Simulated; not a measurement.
# Sm4Sn4Au4, PBE +U: a self-consistent calculation at fixed positions

Program: an electronic-structure code (development build), plane waves with its own PAW datasets. The cell is a slab in vacuum. It was generated, and needn't be a real material.

## Input

Lengths are in Å, energies in eV and positions fractional. Keys for the starting density, mixing and convergence are left out.

```yaml
crystal:
  lattice:
    - [8.815325, 0.0, 0.0]
    - [1.186495, 4.453352, 0.0]
    - [0.0, 0.0, 23.69928265]
  atoms:
    - { symbol: Sm, position: [0.131216, 0.144417, 0.4332068] }
    - { symbol: Sm, position: [0.326576, 0.568047, 0.56645583] }
    - { symbol: Sm, position: [0.72658, 0.352744, 0.49609612] }
    - { symbol: Sm, position: [0.508697, 0.979611, 0.35866065] }
    - { symbol: Sn, position: [0.877094, 0.817249, 0.40553057] }
    - { symbol: Sn, position: [0.085297, 0.159172, 0.54823606] }
    - { symbol: Sn, position: [0.428597, 0.525698, 0.42271416] }
    - { symbol: Sn, position: [0.65677, 0.918201, 0.57558481] }
    - { symbol: Au, position: [0.414522, 0.00881, 0.49563992] }
    - { symbol: Au, position: [0.641445, 0.388996, 0.64133936] }
    - { symbol: Au, position: [0.725889, 0.336885, 0.36366684] }
    - { symbol: Au, position: [0.947503, 0.769761, 0.52042686] }
kpoints:
  mp_grid: { grid: [2, 4, 1], shift: [0.5, 0.5, 0.0] }
magnetization:
  spin_polarized: false
scf:
  occupations: { method: fermi_dirac }
hamiltonian:
  pseudopotentials: { kind: paw }
  xc: pbe
  hubbard:
    projectors: all-electron-ortho-atomic
    sites: [{ species: Sm, l: f, u_eff: 6.02 }]
efield:
  axis: 3
  dipole_correction: true
basis:
  ecutwfc: 420
```

## Result

- Free energy: -109650.2878 eV per cell, -9137.5240 eV per atom (its zero depends on the PAW datasets)
- Energy extrapolated to zero smearing: -109650.1474 eV per cell
- Valence electrons: 196
- k-points at the start of the run: 4
- Spin: not polarised

Electrons near each atom are the smooth valence density's integral over a sphere (radii in Å: Sm 1.40, Sn 1.40, Au 1.40). The spheres may overlap, only waves up to 11 Å⁻¹ are summed, and the values aren't ionic charges.

| Atom | Electrons |
|---|---|
| Sm 1 | 13.90 |
| Sm 2 | 13.84 |
| Sm 3 | 13.90 |
| Sm 4 | 13.94 |
| Sn 5 | 12.35 |
| Sn 6 | 12.51 |
| Sn 7 | 12.49 |
| Sn 8 | 12.35 |
| Au 9 | 18.00 |
| Au 10 | 17.76 |
| Au 11 | 17.92 |
| Au 12 | 18.04 |

Eigenvalues of the Hubbard occupation matrices (for one spin):

- Sm 1 4f: 0.00 0.00 0.00 0.00 0.96 0.97 0.98
- Sm 2 4f: 0.00 0.00 0.00 0.00 0.97 0.98 0.99
- Sm 3 4f: 0.00 0.00 0.00 0.00 0.96 0.97 0.98
- Sm 4 4f: 0.00 0.00 0.00 0.00 0.96 0.99 0.99

Long-wave Fourier components of the smooth valence density, as its integral over the cell times exp(-iG·r), in electrons:

| h k l | d, Å | Re | Im |
|---|---|---|---|
| 0 0 1 | 23.699 | -166 | -14.1 |
| 0 0 2 | 11.850 | 93.8 | 17.3 |
| 1 0 0 | 8.518 | -24.1 | 27.4 |
| 1 0 1 | 8.016 | 17.0 | -15.3 |
| 1 0 -1 | 8.016 | 11.1 | -16.6 |
| 0 0 3 | 7.900 | -22.5 | -6.59 |
| 1 0 2 | 6.917 | 4.38 | -9.54 |
| 1 0 -2 | 6.917 | 11.6 | -8.85 |
| 0 0 4 | 5.925 | -14.5 | -11.4 |
| 1 0 3 | 5.792 | -23.2 | 27.3 |
| 1 0 -3 | 5.792 | -25.9 | 28.1 |
| 1 0 4 | 4.864 | 26.0 | -25.4 |
| 1 0 -4 | 4.864 | 20.7 | -24.5 |
| 0 0 5 | 4.740 | 12.6 | 26.2 |

This state isn't known to be the ground state.
